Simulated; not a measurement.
# H6O4Rb2, LDA: a self-consistent calculation at fixed positions

Program: an electronic-structure code (development build), plane waves with its own PAW datasets. The cell is a known structure type with other elements put in, at an estimated volume. It was generated, and needn't be a real material.

## Input

Lengths are in Å, energies in eV and positions fractional. Keys for the starting density, mixing and convergence are left out.

```yaml
crystal:
  lattice:
    - [4.449169, 4.98645, 0.0]
    - [4.449169, -4.98645, 0.0]
    - [1.336224, 0.0, -3.612303]
  atoms:
    - { symbol: H, position: [0.225, 0.989, 0.996] }
    - { symbol: H, position: [0.011, 0.775, 0.004] }
    - { symbol: H, position: [0.775, 0.011, 0.004] }
    - { symbol: H, position: [0.989, 0.225, 0.996] }
    - { symbol: O, position: [0.2066, 0.7934, 0.0] }
    - { symbol: O, position: [0.7934, 0.2066, 0.0] }
    - { symbol: Rb, position: [0.3474, 0.6526, 0.5] }
    - { symbol: Rb, position: [0.6526, 0.3474, 0.5] }
    - { symbol: H, position: [0.237, 0.237, 0.369] }
    - { symbol: H, position: [0.763, 0.763, 0.631] }
    - { symbol: O, position: [0.2857, 0.2857, 0.6048] }
    - { symbol: O, position: [0.7143, 0.7143, 0.3952] }
kpoints:
  mp_grid: { grid: [3, 3, 5], shift: [0.0, 0.0, 0.0] }
magnetization:
  spin_polarized: false
scf:
  occupations: { method: fermi_dirac }
  lower_state_search: "off"
hamiltonian:
  pseudopotentials: { kind: paw }
  xc: lda
basis:
  ecutwfc: 420
```

## Result

- Free energy: -8652.4662 eV per cell, -721.0388 eV per atom (its zero depends on the PAW datasets)
- Energy extrapolated to zero smearing: -8652.4662 eV per cell
- Valence electrons: 48
- k-points at the start of the run: 16
- Spin: not polarised

Electrons near each atom are the smooth valence density's integral over a sphere (radii in Å: H 0.66, O 0.95, Rb 1.40). The spheres may overlap, only waves up to 11 Å⁻¹ are summed, and the values aren't ionic charges.

| Atom | Electrons |
|---|---|
| H 1 | 0.52 |
| H 2 | 0.52 |
| H 3 | 0.52 |
| H 4 | 0.52 |
| O 5 | 5.59 |
| O 6 | 5.59 |
| Rb 7 | 7.71 |
| Rb 8 | 7.71 |
| H 9 | 0.72 |
| H 10 | 0.72 |
| O 11 | 5.62 |
| O 12 | 5.62 |

Long-wave Fourier components of the smooth valence density, as its integral over the cell times exp(-iG·r), in electrons:

| h k l | d, Å | Re | Im |
|---|---|---|---|
| 0 1 0 | 6.400 | -5.94 | 0.00 |
| 1 0 0 | 6.400 | -5.94 | 0.00 |
| 1 -1 0 | 4.986 | -1.10 | 0.00 |
| 1 1 0 | 4.173 | 12.0 | 0.00 |
| 0 0 1 | 3.612 | -7.24 | 0.00 |
| 0 1 1 | 3.580 | 16.9 | 0.00 |
| 1 0 1 | 3.580 | 16.9 | 0.00 |
| 1 1 1 | 3.370 | 5.65 | 0.00 |
| 0 2 0 | 3.200 | -20.6 | 0.00 |
| 2 0 0 | 3.200 | -20.6 | 0.00 |
| 1 -2 0 | 3.088 | -1.19 | 0.00 |
| 2 -1 0 | 3.088 | -1.19 | 0.00 |
| 1 -1 1 | 2.925 | -12.2 | 0.00 |
| 1 -1 -1 | 2.925 | -12.2 | 0.00 |

This state isn't known to be the ground state.
